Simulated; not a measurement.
# Mg2Ge2Eu, PBE: a self-consistent calculation at fixed positions

Program: an electronic-structure code (development build), plane waves with its own PAW datasets. The cell is a known structure type with other elements put in, then strained and with its atoms displaced. It was generated, and needn't be a real material.

## Input

Lengths are in Å, energies in eV and positions fractional. Keys for the starting density, mixing and convergence are left out.

```yaml
crystal:
  lattice:
    - [4.370262, 0.005058, 0.00083]
    - [-2.180751, 3.777042, -0.006269]
    - [0.001365, -0.011121, 7.231644]
  atoms:
    - { symbol: Mg, position: [0.358301, 0.705847, 0.665507] }
    - { symbol: Mg, position: [0.686512, 0.406985, 0.368174] }
    - { symbol: Ge, position: [0.750848, 0.390511, 0.766664] }
    - { symbol: Ge, position: [0.280962, 0.653192, 0.247016] }
    - { symbol: Eu, position: [0.071929, 0.069713, 0.995318] }
kpoints:
  mp_grid: { grid: [5, 5, 3], shift: [0.5, 0.0, 0.5] }
magnetization:
  spin_polarized: false
scf:
  occupations: { method: fermi_dirac }
  lower_state_search: "off"
hamiltonian:
  pseudopotentials: { kind: paw }
  xc: pbe
basis:
  ecutwfc: 420
```

## Result

- Free energy: -21199.0078 eV per cell, -4239.8016 eV per atom (its zero depends on the PAW datasets)
- Energy extrapolated to zero smearing: -21198.5935 eV per cell
- Valence electrons: 65
- k-points at the start of the run: 38
- Spin: not polarised

Electrons near each atom are the smooth valence density's integral over a sphere (radii in Å: Mg 1.40, Ge 1.40, Eu 1.40). The spheres may overlap, only waves up to 11 Å⁻¹ are summed, and the values aren't ionic charges.

| Atom | Electrons |
|---|---|
| Mg 1 | 9.05 |
| Mg 2 | 9.02 |
| Ge 3 | 13.10 |
| Ge 4 | 13.03 |
| Eu 5 | 14.74 |

Long-wave Fourier components of the smooth valence density, as its integral over the cell times exp(-iG·r), in electrons:

| h k l | d, Å | Re | Im |
|---|---|---|---|
| 0 0 1 | 7.232 | 5.78 | 1.54 |
| 1 0 0 | 3.787 | 0.41 | -3.71 |
| 1 -1 0 | 3.780 | -9.05 | -1.99 |
| 0 1 0 | 3.780 | -13.0 | 0.34 |
| 0 0 2 | 3.616 | -14.5 | 3.44 |
| 1 0 -1 | 3.357 | 24.0 | -5.83 |
| 0 1 -1 | 3.354 | 7.81 | -6.89 |
| 1 0 1 | 3.353 | 3.41 | -4.99 |
| 1 -1 1 | 3.352 | 17.4 | -0.77 |
| 1 -1 -1 | 3.347 | 8.01 | 2.80 |
| 0 1 1 | 3.345 | 19.7 | -4.75 |
| 1 0 -2 | 2.617 | 24.1 | -3.24 |
| 0 1 -2 | 2.617 | 9.89 | -3.41 |
| 1 -1 2 | 2.615 | 35.0 | -0.22 |

This state isn't known to be the ground state.
